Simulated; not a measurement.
# Sb2P2O8, r2SCAN: a self-consistent calculation at fixed positions

Program: an electronic-structure code (development build), plane waves with its own PAW datasets. The cell is a known structure type with other elements put in, at an estimated volume, with no exact symmetry. It was generated, and needn't be a real material.

## Input

Lengths are in Å, energies in eV and positions fractional. Keys for the starting density, mixing and convergence are left out.

```yaml
crystal:
  lattice:
    - [4.80773817, 0.09176056, 0.18473872]
    - [0.13275154, 6.97239695, -0.18393162]
    - [-0.33197029, -0.13168502, 4.46922264]
  atoms:
    - { symbol: Sb, position: [0.147488, 0.988975, 0.209132] }
    - { symbol: Sb, position: [0.878645, 0.493269, 0.808813] }
    - { symbol: P, position: [0.323697, 0.499292, 0.342888] }
    - { symbol: P, position: [0.755203, 0.000373, 0.694682] }
    - { symbol: O, position: [0.232412, 0.338397, 0.131224] }
    - { symbol: O, position: [0.792591, 0.819289, 0.854791] }
    - { symbol: O, position: [0.145628, 0.652359, 0.248742] }
    - { symbol: O, position: [0.918398, 0.151627, 0.748198] }
    - { symbol: O, position: [0.599466, 0.575153, 0.257263] }
    - { symbol: O, position: [0.406566, 0.103829, 0.747109] }
    - { symbol: O, position: [0.330825, 0.464553, 0.66994] }
    - { symbol: O, position: [0.709744, 0.904963, 0.346042] }
kpoints:
  mp_grid: { grid: [4, 3, 4], shift: [0.0, 0.5, 0.0] }
magnetization:
  spin_polarized: false
scf:
  occupations: { method: fermi_dirac }
  lower_state_search: "off"
hamiltonian:
  pseudopotentials: { kind: paw }
  xc: r2scan
basis:
  ecutwfc: 500
```

## Result

- Free energy: -19059.8492 eV per cell, -1588.3208 eV per atom (its zero depends on the PAW datasets)
- Energy extrapolated to zero smearing: -19059.8492 eV per cell
- Valence electrons: 88
- k-points at the start of the run: 26
- Spin: not polarised

Electrons near each atom are the smooth valence density's integral over a sphere (radii in Å: Sb 1.40, P 1.39, O 0.95). The spheres may overlap, only waves up to 11 Å⁻¹ are summed, and the values aren't ionic charges.

| Atom | Electrons |
|---|---|
| Sb 1 | 12.59 |
| Sb 2 | 12.59 |
| P 3 | 11.12 |
| P 4 | 9.67 |
| O 5 | 5.95 |
| O 6 | 5.96 |
| O 7 | 6.07 |
| O 8 | 6.15 |
| O 9 | 5.90 |
| O 10 | 5.60 |
| O 11 | 5.95 |
| O 12 | 5.74 |

Long-wave Fourier components of the smooth valence density, as the integral over the cell of the density times exp(-iG·r), in electrons:

| h k l | d, Å | Re | Im |
|---|---|---|---|
| 0 1 0 | 6.960 | -2.01 | 1.77 |
| 1 0 0 | 4.806 | 10.9 | -2.13 |
| 0 0 1 | 4.473 | 5.23 | 0.38 |
| 1 1 0 | 4.021 | -6.99 | 1.59 |
| 1 -1 0 | 3.892 | 12.1 | 0.81 |
| 0 1 -1 | 3.863 | -12.5 | 3.75 |
| 0 1 1 | 3.671 | 10.2 | -6.01 |
| 0 2 0 | 3.480 | 25.1 | -1.05 |
| 1 0 -1 | 3.332 | 24.2 | -2.78 |
| 1 0 1 | 3.220 | -9.12 | 1.69 |
| 1 1 -1 | 3.086 | -3.66 | 5.67 |
| 1 -1 1 | 2.941 | -0.07 | -16.4 |
| 1 -1 -1 | 2.931 | 2.14 | 3.04 |
| 1 1 1 | 2.904 | -5.58 | -16.4 |

This state isn't known to be the ground state.
